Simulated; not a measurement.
# Zr2Cl8, PBE: a self-consistent calculation at fixed positions

Program: an electronic-structure code (development build), plane waves with its own PAW datasets. The cell is a known structure type with other elements put in, then strained and with its atoms displaced. It was generated, and needn't be a real material.

## Input

Lengths are in Å, energies in eV and positions fractional. Keys for the starting density, mixing and convergence are left out.

```yaml
crystal:
  lattice:
    - [0.042911, 6.95313, 0.010277]
    - [3.960646, -3.445224, 4.563699]
    - [4.221143, 3.496678, -4.447968]
  atoms:
    - { symbol: Zr, position: [0.215791, 0.997517, 0.022517] }
    - { symbol: Zr, position: [0.776795, 0.996726, 0.978644] }
    - { symbol: Cl, position: [0.161236, 0.196786, 0.760929] }
    - { symbol: Cl, position: [0.772699, 0.769739, 0.175221] }
    - { symbol: Cl, position: [0.309574, 0.710298, 0.684809] }
    - { symbol: Cl, position: [0.291802, 0.282933, 0.287477] }
    - { symbol: Cl, position: [0.719869, 0.239647, 0.303595] }
    - { symbol: Cl, position: [0.737619, 0.746146, 0.65599] }
    - { symbol: Cl, position: [0.680173, 0.191461, 0.824564] }
    - { symbol: Cl, position: [0.338942, 0.787589, 0.155474] }
kpoints:
  mp_grid: { grid: [3, 3, 3], shift: [0.5, 0.0, 0.0] }
magnetization:
  spin_polarized: false
scf:
  occupations: { method: fermi_dirac, width: 0.0393 }
  lower_state_search: "off"
hamiltonian:
  pseudopotentials: { kind: paw }
  xc: pbe
basis:
  ecutwfc: 420
```

## Result

- Free energy: -17018.2037 eV per cell, -1701.8204 eV per atom (its zero depends on the PAW datasets)
- Energy extrapolated to zero smearing: -17018.2036 eV per cell
- Valence electrons: 80
- k-points at the start of the run: 14
- Spin: not polarised

Electrons near each atom are the smooth valence density's integral over a sphere (radii in Å: Zr 1.40, Cl 1.28). The spheres may overlap, only waves up to 11 Å⁻¹ are summed, and the values aren't ionic charges.

| Atom | Electrons |
|---|---|
| Zr 1 | 9.92 |
| Zr 2 | 10.38 |
| Cl 3 | 6.29 |
| Cl 4 | 6.30 |
| Cl 5 | 6.18 |
| Cl 6 | 6.25 |
| Cl 7 | 6.26 |
| Cl 8 | 6.25 |
| Cl 9 | 6.29 |
| Cl 10 | 6.28 |

Long-wave Fourier components of the smooth valence density, as the integral over the cell of the density times exp(-iG·r), in electrons:

| h k l | d, Å | Re | Im |
|---|---|---|---|
| 0 0 1 | 6.092 | 18.9 | 0.08 |
| 0 1 0 | 6.031 | 22.8 | 0.90 |
| 1 0 0 | 5.515 | -3.23 | 1.86 |
| 1 -1 1 | 5.500 | -6.21 | 0.01 |
| 1 0 1 | 5.331 | 1.73 | 3.04 |
| 1 -1 0 | 5.266 | 4.41 | 5.19 |
| 0 1 -1 | 4.512 | 20.1 | -0.28 |
| 0 1 1 | 4.091 | 16.4 | 1.74 |
| 2 -1 1 | 3.476 | -12.2 | 4.56 |
| 1 -1 2 | 3.452 | 0.18 | -6.86 |
| 1 0 -1 | 3.441 | 3.03 | -1.72 |
| 1 1 0 | 3.437 | 2.01 | 0.12 |
| 1 -2 1 | 3.412 | -0.36 | 2.68 |
| 1 0 2 | 3.308 | -1.18 | 2.42 |

This state isn't known to be the ground state.
